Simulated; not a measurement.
# In2Te4K2, PBE: a self-consistent calculation at fixed positions

Program: an electronic-structure code (development build), plane waves with its own PAW datasets. The cell is strained, with displaced atoms. It was generated, and needn't be a real material.

## Input

Lengths are in Å, energies in eV and positions fractional. Keys for the starting density, mixing and convergence are left out.

```yaml
crystal:
  lattice:
    - [-4.232963, 4.244066, 3.654647]
    - [4.240819, -4.128847, 3.530868]
    - [4.24663, 4.142514, -3.52181]
  atoms:
    - { symbol: In, position: [0.752901, 0.24773, 0.500046] }
    - { symbol: In, position: [0.243957, 0.750171, 0.491667] }
    - { symbol: Te, position: [0.672294, 0.177339, 0.858229] }
    - { symbol: Te, position: [0.187653, 0.328587, 0.505868] }
    - { symbol: Te, position: [0.330548, 0.829273, 0.148263] }
    - { symbol: Te, position: [0.819133, 0.668595, 0.503297] }
    - { symbol: K, position: [0.24987, 0.244326, 0.985818] }
    - { symbol: K, position: [0.73295, 0.73236, 0.996094] }
kpoints:
  mp_grid: { grid: [3, 4, 3], shift: [0.5, 0.5, 0.5] }
magnetization:
  spin_polarized: false
scf:
  occupations: { method: gaussian, width: 0.2244 }
  lower_state_search: "off"
hamiltonian:
  pseudopotentials: { kind: paw }
  xc: pbe
basis:
  ecutwfc: 420
```

## Result

- Free energy: -42196.3389 eV per cell, -5274.5424 eV per atom (its zero depends on the PAW datasets)
- Energy extrapolated to zero smearing: -42196.3389 eV per cell
- Valence electrons: 108
- k-points at the start of the run: 18
- Spin: not polarised

Electrons near each atom are the smooth valence density's integral over a sphere (radii in Å: In 1.40, Te 1.40, K 1.40). The spheres may overlap, only waves up to 11 Å⁻¹ are summed, and the values aren't ionic charges.

| Atom | Electrons |
|---|---|
| In 1 | 11.51 |
| In 2 | 11.50 |
| Te 3 | 14.17 |
| Te 4 | 14.17 |
| Te 5 | 14.19 |
| Te 6 | 14.19 |
| K 7 | 7.85 |
| K 8 | 7.85 |

Long-wave Fourier components of the smooth valence density, as the integral over the cell of the density times exp(-iG·r), in electrons:

| h k l | d, Å | Re | Im |
|---|---|---|---|
| 0 0 1 | 5.974 | -17.8 | 0.74 |
| 1 -1 0 | 5.955 | -17.8 | -1.18 |
| 1 0 0 | 5.543 | -2.21 | -0.15 |
| 0 1 0 | 5.489 | -0.98 | -0.42 |
| 1 0 -1 | 5.477 | -1.45 | 0.06 |
| 0 1 -1 | 5.371 | -0.28 | 0.48 |
| 1 -1 -1 | 4.244 | 2.37 | -1.86 |
| 1 -1 1 | 4.192 | 2.83 | 2.00 |
| 1 1 -1 | 3.591 | 14.8 | -0.50 |
| 0 1 1 | 3.376 | 30.8 | -1.05 |
| 1 0 1 | 3.374 | -29.8 | 0.95 |
| 2 -1 0 | 3.365 | 28.5 | -1.05 |
| 2 -1 -1 | 3.363 | -28.6 | 0.29 |
| 1 0 -2 | 3.330 | 26.8 | 1.06 |

This state isn't known to be the ground state.
